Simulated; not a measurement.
# ClAg, r2SCAN with spin-orbit coupling: a self-consistent calculation at fixed positions

Program: an electronic-structure code (development build), plane waves with its own PAW datasets. The cell is a known structure type with other elements put in, then strained and with its atoms displaced. It was generated, and needn't be a real material.

## Input

Lengths are in Å, energies in eV and positions fractional. Keys for the starting density, mixing and convergence are left out.

```yaml
crystal:
  lattice:
    - [-0.026853, 2.865877, 2.909562]
    - [2.765661, 0.0624, 2.82031]
    - [2.77661, 2.787573, 0.051451]
  atoms:
    - { symbol: Cl, position: [0.352069, 0.494311, 0.650544] }
    - { symbol: Ag, position: [0.996819, 0.922561, 0.210196] }
kpoints:
  mp_grid: { grid: [5, 6, 6], shift: [0.5, 0.5, 0.5] }
magnetization:
  noncollinear: true
  spin_orbit: true
scf:
  occupations: { method: cold, width: 0.2088 }
hamiltonian:
  pseudopotentials: { kind: paw_fr }
  xc: r2scan
basis:
  ecutwfc: 500
```

## Result

- Free energy: -8680.2434 eV per cell, -4340.1217 eV per atom (its zero depends on the PAW datasets)
- Energy extrapolated to zero smearing: -8680.2434 eV per cell
- Valence electrons: 26
- k-points at the start of the run: 90
- Spin: spinor wavefunctions, with every site's spin moment under 0.01 μB

Electrons near each atom are the smooth valence density's integral over a sphere (radii in Å: Cl 1.28, Ag 1.40). The spheres may overlap, only waves up to 11 Å⁻¹ are summed, and the values aren't ionic charges.

| Atom | Electrons |
|---|---|
| Cl 1 | 6.34 |
| Ag 2 | 18.04 |

Long-wave Fourier components of the smooth valence density, as its integral over the cell times exp(-iG·r), in electrons:

| h k l | d, Å | Re | Im |
|---|---|---|---|
| 1 0 0 | 3.314 | 11.1 | -2.96 |
| 1 1 1 | 3.272 | 5.26 | -9.85 |
| 0 0 1 | 3.194 | 1.01 | -9.71 |
| 0 1 0 | 3.178 | 7.84 | 6.05 |
| 1 1 0 | 2.836 | 12.5 | 8.53 |
| 1 0 1 | 2.793 | 6.32 | -11.7 |
| 0 1 1 | 2.784 | 9.96 | -11.3 |
| 2 1 1 | 2.042 | 6.96 | -5.04 |
| 1 0 -1 | 2.000 | 1.52 | 9.55 |
| 1 -1 0 | 1.977 | 8.28 | -2.74 |
| 1 2 1 | 1.974 | 9.17 | -2.60 |
| 1 1 2 | 1.967 | -3.67 | -8.04 |
| 0 1 -1 | 1.942 | -1.23 | 8.96 |
| 2 1 0 | 1.736 | 6.12 | 2.74 |

This state isn't known to be the ground state.
